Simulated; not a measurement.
# V2F8, LDA +U: a self-consistent calculation at fixed positions

Program: an electronic-structure code (development build), plane waves with its own PAW datasets. The cell is a known structure type with other elements put in, at an estimated volume. It was generated, and needn't be a real material.

## Input

Lengths are in Å, energies in eV and positions fractional. Keys for the starting density, mixing and convergence are left out.

```yaml
crystal:
  lattice:
    - [4.04731084, 4.04731084, 0.0]
    - [-4.04731084, 4.04731084, 0.0]
    - [2.02365542, 2.02365542, -4.02745824]
  symmetry: { detect: false, time_reversal: true }
  atoms:
    - { symbol: V, position: [0.0, 0.0, 0.0], spin: 2.0 }
    - { symbol: V, position: [0.5, 0.5, 0.0], spin: 2.0 }
    - { symbol: F, position: [0.25, 0.25, 0.0] }
    - { symbol: F, position: [0.75, 0.75, 0.0] }
    - { symbol: F, position: [0.25, 0.75, 0.0] }
    - { symbol: F, position: [0.75, 0.25, 0.0] }
    - { symbol: F, position: [0.2277, 0.0, 0.5446] }
    - { symbol: F, position: [0.7277, 0.5, 0.5446] }
    - { symbol: F, position: [0.2723, 0.5, 0.4554] }
    - { symbol: F, position: [0.7723, 0.0, 0.4554] }
kpoints:
  mp_grid: { grid: [4, 3, 5], shift: [0.0, 0.0, 0.0] }
magnetization:
  spin_polarized: true
scf:
  occupations: { method: gaussian, width: 0.0266 }
  lower_state_search: standard
hamiltonian:
  pseudopotentials: { kind: paw }
  xc: lda
  hubbard:
    projectors: all-electron-atomic
    sites: [{ species: V, l: d, u_eff: 6.31 }]
basis:
  ecutwfc: 420
```

## Result

- Free energy: -12062.3295 eV per cell, -1206.2330 eV per atom (its zero depends on the PAW datasets)
- Energy extrapolated to zero smearing: -12062.3295 eV per cell
- Valence electrons: 82
- k-points at the start of the run: 31
- Spin: collinear
- Total spin moment of the cell: about 0.0 μB

Electrons near each atom are the smooth valence density's integral over a sphere (radii in Å: V 1.40, F 0.96). The spheres may overlap, only waves up to 11 Å⁻¹ are summed, and the values aren't ionic charges. The spin moments are the program's own, from other spheres that don't overlap.

| Atom | Electrons | Spin moment, μB |
|---|---|---|
| V 1 | 12.66 | -0.94 |
| V 2 | 12.66 | 0.94 |
| F 3 | 6.68 | 0.00 |
| F 4 | 6.68 | 0.00 |
| F 5 | 6.68 | 0.00 |
| F 6 | 6.68 | 0.00 |
| F 7 | 6.61 | 0.10 |
| F 8 | 6.61 | -0.10 |
| F 9 | 6.61 | -0.10 |
| F 10 | 6.61 | 0.10 |

Long-wave Fourier components of the smooth valence density, as its integral over the cell times exp(-iG·r), in electrons:

| h k l | d, Å | Re | Im |
|---|---|---|---|
| 0 0 1 | 4.027 | 19.8 | 0.00 |
| 1 1 0 | 3.616 | 21.1 | 0.00 |
| 1 1 1 | 3.616 | 21.1 | 0.00 |
| 1 -1 0 | 3.616 | 21.1 | 0.00 |
| 1 -1 1 | 3.616 | 21.1 | 0.00 |
| 0 2 0 | 2.862 | 15.3 | 0.00 |
| 2 0 1 | 2.862 | 15.3 | 0.00 |
| 0 2 1 | 2.333 | -22.7 | 0.00 |
| 0 2 -1 | 2.333 | -22.7 | 0.00 |
| 2 0 0 | 2.333 | -22.7 | 0.00 |
| 2 0 2 | 2.333 | -22.7 | 0.00 |
| 1 1 2 | 2.237 | 5.27 | 0.00 |
| 1 1 -1 | 2.237 | 5.27 | 0.00 |
| 1 -1 2 | 2.237 | 5.27 | 0.00 |

This state isn't known to be the ground state.
